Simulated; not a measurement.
# Mg2Sb2Cs, a composed functional: a self-consistent calculation at fixed positions

Program: an electronic-structure code (development build), plane waves with its own PAW datasets. The cell is disordered. It was generated, and needn't be a real material.

## Input

Lengths are in Å, energies in eV and positions fractional. Keys for the starting density, mixing and convergence are left out.

```yaml
crystal:
  lattice:
    - [5.791076, -0.247895, -0.809889]
    - [0.303054, 5.644972, -0.274427]
    - [1.086081, 0.014802, 5.445831]
  atoms:
    - { symbol: Mg, position: [0.710918, 0.21341, 0.33792] }
    - { symbol: Mg, position: [0.523528, 0.167135, 0.849511] }
    - { symbol: Sb, position: [0.740293, 0.733039, 0.562519] }
    - { symbol: Sb, position: [0.202865, 0.194613, 0.450309] }
    - { symbol: Cs, position: [0.150335, 0.681036, 0.035375] }
kpoints:
  mp_grid: { grid: [3, 3, 3], shift: [0.0, 0.0, 0.0] }
magnetization:
  spin_polarized: false
scf:
  occupations: { method: fermi_dirac }
  lower_state_search: "off"
hamiltonian:
  pseudopotentials: { kind: paw }
  xc: { exchange: r2scan, correlation: pbesol }
basis:
  ecutwfc: 500
```

## Result

- Free energy: -22569.6847 eV per cell, -4513.9369 eV per atom (its zero depends on the PAW datasets)
- Energy extrapolated to zero smearing: -22569.6425 eV per cell
- Valence electrons: 59
- k-points at the start of the run: 14
- Spin: not polarised

Electrons near each atom are the smooth valence density's integral over a sphere (radii in Å: Mg 1.40, Sb 1.40, Cs 1.40). The spheres may overlap, only waves up to 11 Å⁻¹ are summed, and the values aren't ionic charges.

| Atom | Electrons |
|---|---|
| Mg 1 | 8.77 |
| Mg 2 | 8.72 |
| Sb 3 | 13.01 |
| Sb 4 | 13.03 |
| Cs 5 | 6.72 |

Long-wave Fourier components of the smooth valence density, as its integral over the cell times exp(-iG·r), in electrons:

| h k l | d, Å | Re | Im |
|---|---|---|---|
| 1 0 0 | 5.842 | -4.07 | 5.11 |
| 0 1 0 | 5.655 | 6.62 | -9.48 |
| 0 0 1 | 5.540 | -17.2 | -0.80 |
| 1 0 1 | 4.143 | -6.05 | -13.8 |
| 1 1 0 | 4.103 | -13.3 | 6.77 |
| 0 1 -1 | 4.030 | 4.34 | 3.48 |
| 1 -1 0 | 4.024 | 4.50 | -8.26 |
| 1 0 -1 | 3.908 | -0.71 | -0.55 |
| 0 1 1 | 3.889 | -10.2 | 4.25 |
| 1 -1 1 | 3.362 | -16.0 | 0.95 |
| 1 1 1 | 3.322 | 9.63 | 2.87 |
| 1 1 -1 | 3.274 | 15.8 | 21.4 |
| 1 -1 -1 | 3.159 | -23.6 | -6.88 |
| 2 0 0 | 2.921 | -16.1 | -13.9 |

This state isn't known to be the ground state.
